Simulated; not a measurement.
# Ge4S4, PBE: a self-consistent calculation at fixed positions

Program: an electronic-structure code (development build), plane waves with its own PAW datasets. The cell is strained, with displaced atoms. It was generated, and needn't be a real material.

## Input

Lengths are in Å, energies in eV and positions fractional. Keys for the starting density, mixing and convergence are left out.

```yaml
crystal:
  lattice:
    - [10.342847, 0.112613, -0.089502]
    - [0.039339, 3.705909, -0.063308]
    - [-0.036849, -0.074614, 4.295387]
  atoms:
    - { symbol: Ge, position: [0.377391, 0.289551, 0.191215] }
    - { symbol: Ge, position: [0.129746, 0.781183, 0.646453] }
    - { symbol: Ge, position: [0.883348, 0.258082, 0.365775] }
    - { symbol: Ge, position: [0.628725, 0.712363, 0.782584] }
    - { symbol: S, position: [0.130589, 0.224145, 0.103139] }
    - { symbol: S, position: [0.349844, 0.769735, 0.597059] }
    - { symbol: S, position: [0.647988, 0.263368, 0.375804] }
    - { symbol: S, position: [0.867902, 0.732891, 0.894471] }
kpoints:
  mp_grid: { grid: [2, 5, 4], shift: [0.0, 0.5, 0.5] }
magnetization:
  spin_polarized: false
scf:
  occupations: { method: fermi_dirac }
  lower_state_search: "off"
hamiltonian:
  pseudopotentials: { kind: paw }
  xc: pbe
basis:
  ecutwfc: 420
```

## Result

- Free energy: -20789.1637 eV per cell, -2598.6455 eV per atom (its zero depends on the PAW datasets)
- Energy extrapolated to zero smearing: -20789.1520 eV per cell
- Valence electrons: 80
- k-points at the start of the run: 20
- Spin: not polarised

Electrons near each atom are the smooth valence density's integral over a sphere (radii in Å: Ge 1.40, S 1.32). The spheres may overlap, only waves up to 11 Å⁻¹ are summed, and the values aren't ionic charges.

| Atom | Electrons |
|---|---|
| Ge 1 | 12.57 |
| Ge 2 | 12.69 |
| Ge 3 | 12.54 |
| Ge 4 | 12.63 |
| S 5 | 5.25 |
| S 6 | 5.36 |
| S 7 | 5.32 |
| S 8 | 5.23 |

Long-wave Fourier components of the smooth valence density, as its integral over the cell times exp(-iG·r), in electrons:

| h k l | d, Å | Re | Im |
|---|---|---|---|
| 1 0 0 | 10.340 | 1.28 | -0.42 |
| 2 0 0 | 5.170 | -3.05 | -0.12 |
| 0 0 1 | 4.293 | -7.64 | 0.63 |
| 1 0 -1 | 3.989 | -4.31 | -0.98 |
| 1 0 1 | 3.942 | -9.50 | -0.66 |
| 0 1 0 | 3.704 | -3.23 | -0.10 |
| 1 1 0 | 3.510 | 5.04 | -3.42 |
| 1 -1 0 | 3.464 | 3.99 | -2.55 |
| 3 0 0 | 3.447 | 1.77 | 0.93 |
| 2 0 -1 | 3.330 | -26.6 | 2.65 |
| 2 0 1 | 3.276 | 27.8 | -1.22 |
| 2 1 0 | 3.041 | 27.3 | -5.05 |
| 2 -1 0 | 2.981 | -27.6 | -0.25 |
| 0 1 -1 | 2.853 | 35.4 | -2.75 |

This state isn't known to be the ground state.
